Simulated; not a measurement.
# YbTe, PBE: a self-consistent calculation at fixed positions

Program: an electronic-structure code (development build), plane waves with its own PAW datasets. The cell is strained, with displaced atoms. It was generated, and needn't be a real material.

## Input

Lengths are in Å, energies in eV and positions fractional. Keys for the starting density, mixing and convergence are left out.

```yaml
crystal:
  lattice:
    - [-0.08096, 3.145099, 3.127207]
    - [3.161025, -0.043686, 3.089934]
    - [3.126678, 3.073479, -0.009339]
  atoms:
    - { symbol: Yb, position: [0.064211, 0.043502, 0.942194] }
    - { symbol: Te, position: [0.431222, 0.484078, 0.515627] }
kpoints:
  mp_grid: { grid: [5, 5, 5], shift: [0.5, 0.0, 0.5] }
magnetization:
  spin_polarized: false
scf:
  occupations: { method: fermi_dirac }
  lower_state_search: "off"
hamiltonian:
  pseudopotentials: { kind: paw }
  xc: pbe
basis:
  ecutwfc: 420
```

## Result

- Free energy: -20776.9176 eV per cell, -10388.4588 eV per atom (its zero depends on the PAW datasets)
- Energy extrapolated to zero smearing: -20776.9042 eV per cell
- Valence electrons: 40
- k-points at the start of the run: 63
- Spin: not polarised

Electrons near each atom are the smooth valence density's integral over a sphere (radii in Å: Yb 1.40, Te 1.40). The spheres may overlap, only waves up to 11 Å⁻¹ are summed, and the values aren't ionic charges.

| Atom | Electrons |
|---|---|
| Yb 1 | 22.20 |
| Te 2 | 14.37 |

Long-wave Fourier components of the smooth valence density, as the integral over the cell of the density times exp(-iG·r), in electrons:

| h k l | d, Å | Re | Im |
|---|---|---|---|
| 1 0 0 | 3.701 | 6.76 | -11.9 |
| 0 1 0 | 3.643 | 6.57 | -6.04 |
| 0 0 1 | 3.591 | 6.06 | 7.53 |
| 1 1 1 | 3.578 | 7.33 | -10.2 |
| 0 1 1 | 3.183 | 26.9 | 1.55 |
| 1 0 1 | 3.130 | 26.1 | 2.53 |
| 1 1 0 | 3.113 | 21.4 | -5.59 |
| 1 -1 0 | 2.273 | 20.1 | 0.53 |
| 1 0 -1 | 2.242 | 15.6 | -5.80 |
| 2 1 1 | 2.216 | 14.4 | -3.54 |
| 1 2 1 | 2.209 | 16.8 | -3.87 |
| 0 1 -1 | 2.198 | 17.1 | -6.47 |
| 1 1 2 | 2.192 | 19.5 | 2.87 |
| 1 -1 -1 | 1.941 | 5.07 | -7.94 |

This state isn't known to be the ground state.
